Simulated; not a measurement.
# As4Ge4, a composed functional: a self-consistent calculation at fixed positions

Program: an electronic-structure code (development build), plane waves with its own PAW datasets. The cell is a known structure type with other elements put in, then strained and with its atoms displaced. It was generated, and needn't be a real material.

## Input

Lengths are in Å, energies in eV and positions fractional. Keys for the starting density, mixing and convergence are left out.

```yaml
crystal:
  lattice:
    - [1.860964, 3.226068, -0.011521]
    - [-1.86882, 3.230603, -0.01064]
    - [-0.00297, -0.043115, 12.574119]
  atoms:
    - { symbol: As, position: [0.050175, 0.890017, 0.018477] }
    - { symbol: As, position: [0.086015, 0.043636, 0.501778] }
    - { symbol: As, position: [0.334718, 0.311456, 0.760403] }
    - { symbol: As, position: [0.738809, 0.599352, 0.280682] }
    - { symbol: Ge, position: [0.276458, 0.367364, 0.105272] }
    - { symbol: Ge, position: [0.666686, 0.713012, 0.609352] }
    - { symbol: Ge, position: [0.353987, 0.363216, 0.384467] }
    - { symbol: Ge, position: [0.719152, 0.709638, 0.85632] }
kpoints:
  mp_grid: { grid: [3, 3, 1], shift: [0, 0, 0] }
magnetization:
  spin_polarized: false
scf:
  occupations: { method: fermi_dirac, width: 0.0134 }
hamiltonian:
  pseudopotentials: { kind: paw }
  xc:
    exchange: pbe
    correlation: pbe
    exx: [{ coeff: 0.202, omega: 0.819 }, { coeff: 0.106 }]
basis:
  ecutwfc: 420
```

## Result

The hybrid ran on the mesh above. Its free energy and density were then corrected to a 6×6×2 mesh, by adding the change that a PBE run showed between the two meshes.

- Free energy: -36606.0523 eV per cell, -4575.7565 eV per atom (its zero depends on the PAW datasets)
- Valence electrons: 116
- k-points at the start of the run: 5
- Spin: not polarised

Electrons near each atom are the smooth valence density's integral over a sphere (radii in Å: As 1.40, Ge 1.40). The spheres may overlap, only waves up to 11 Å⁻¹ are summed, and the values aren't ionic charges.

| Atom | Electrons |
|---|---|
| As 1 | 14.53 |
| As 2 | 14.37 |
| As 3 | 14.21 |
| As 4 | 14.07 |
| Ge 5 | 13.26 |
| Ge 6 | 12.96 |
| Ge 7 | 13.14 |
| Ge 8 | 13.05 |

Long-wave Fourier components of the smooth valence density, as its integral over the cell times exp(-iG·r), in electrons:

| h k l | d, Å | Re | Im |
|---|---|---|---|
| 0 0 1 | 12.574 | -3.47 | 0.62 |
| 0 0 2 | 6.287 | 4.85 | 3.60 |
| 0 0 3 | 4.191 | 0.50 | -10.3 |
| 0 1 0 | 3.233 | -12.3 | 4.66 |
| 1 1 0 | 3.228 | -19.5 | 2.12 |
| 1 0 0 | 3.226 | -1.74 | -6.61 |
| 0 0 4 | 3.143 | 0.77 | -25.6 |
| 0 1 -1 | 3.134 | 5.89 | -2.55 |
| 1 1 -1 | 3.132 | -2.69 | 23.3 |
| 0 1 1 | 3.129 | -7.63 | 14.3 |
| 1 0 -1 | 3.128 | 12.0 | 2.36 |
| 1 0 1 | 3.122 | 0.97 | -7.97 |
| 1 1 1 | 3.122 | 2.38 | 6.61 |
| 1 1 -2 | 2.880 | 26.8 | 1.71 |

This state isn't known to be the ground state.
